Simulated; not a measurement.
# Sr2YbOsO6, r2SCAN: a self-consistent calculation at fixed positions

Program: an electronic-structure code (development build), plane waves with its own PAW datasets. The cell is a known structure type with other elements put in, at an estimated volume. It was generated, and needn't be a real material.

## Input

Lengths are in Å, energies in eV and positions fractional. Keys for the starting density, mixing and convergence are left out.

```yaml
crystal:
  lattice:
    - [0.0, 4.070746, 4.070746]
    - [4.070746, 0.0, 4.070746]
    - [4.070746, 4.070746, 0.0]
  atoms:
    - { symbol: Sr, position: [0.25, 0.25, 0.25] }
    - { symbol: Sr, position: [0.75, 0.75, 0.75] }
    - { symbol: Yb, position: [0.5, 0.5, 0.5] }
    - { symbol: Os, position: [0.0, 0.0, 0.0] }
    - { symbol: O, position: [0.75, 0.25, 0.25] }
    - { symbol: O, position: [0.25, 0.75, 0.25] }
    - { symbol: O, position: [0.25, 0.75, 0.75] }
    - { symbol: O, position: [0.75, 0.25, 0.75] }
    - { symbol: O, position: [0.25, 0.25, 0.75] }
    - { symbol: O, position: [0.75, 0.75, 0.25] }
kpoints:
  mp_grid: { grid: [4, 4, 4], shift: [0.0, 0.0, 0.0] }
magnetization:
  spin_polarized: false
scf:
  occupations: { method: fermi_dirac, width: 0.1007 }
  lower_state_search: standard
hamiltonian:
  pseudopotentials: { kind: paw }
  xc: r2scan
basis:
  ecutwfc: 500
```

## Result

- Free energy: -35733.8071 eV per cell, -3573.3807 eV per atom (its zero depends on the PAW datasets)
- Energy extrapolated to zero smearing: -35733.6584 eV per cell
- Valence electrons: 96
- k-points at the start of the run: 8
- Spin: not polarised

Electrons near each atom are the smooth valence density's integral over a sphere (radii in Å: Sr 1.40, Yb 1.40, Os 1.40, O 0.95). The spheres may overlap, only waves up to 11 Å⁻¹ are summed, and the values aren't ionic charges.

| Atom | Electrons |
|---|---|
| Sr 1 | 7.97 |
| Sr 2 | 7.97 |
| Yb 3 | 23.06 |
| Os 4 | 15.06 |
| O 5 | 5.74 |
| O 6 | 5.74 |
| O 7 | 5.74 |
| O 8 | 5.74 |
| O 9 | 5.74 |
| O 10 | 5.74 |

Long-wave Fourier components of the smooth valence density, as the integral over the cell of the density times exp(-iG·r), in electrons:

| h k l | d, Å | Re | Im |
|---|---|---|---|
| 0 0 1 | 4.700 | -7.82 | 0.00 |
| 0 1 0 | 4.700 | -7.82 | 0.00 |
| 1 0 0 | 4.700 | -7.82 | 0.00 |
| 1 1 1 | 4.700 | -7.82 | 0.00 |
| 0 1 1 | 4.071 | 28.4 | 0.00 |
| 1 0 1 | 4.071 | 28.4 | 0.00 |
| 1 1 0 | 4.071 | 28.4 | 0.00 |
| 0 1 -1 | 2.878 | 24.4 | 0.00 |
| 1 0 -1 | 2.878 | 24.4 | 0.00 |
| 1 1 2 | 2.878 | 24.4 | 0.00 |
| 1 2 1 | 2.878 | 24.4 | 0.00 |
| 1 -1 0 | 2.878 | 24.4 | 0.00 |
| 2 1 1 | 2.878 | 24.4 | 0.00 |
| 0 1 2 | 2.455 | -7.20 | 0.00 |

This state isn't known to be the ground state.
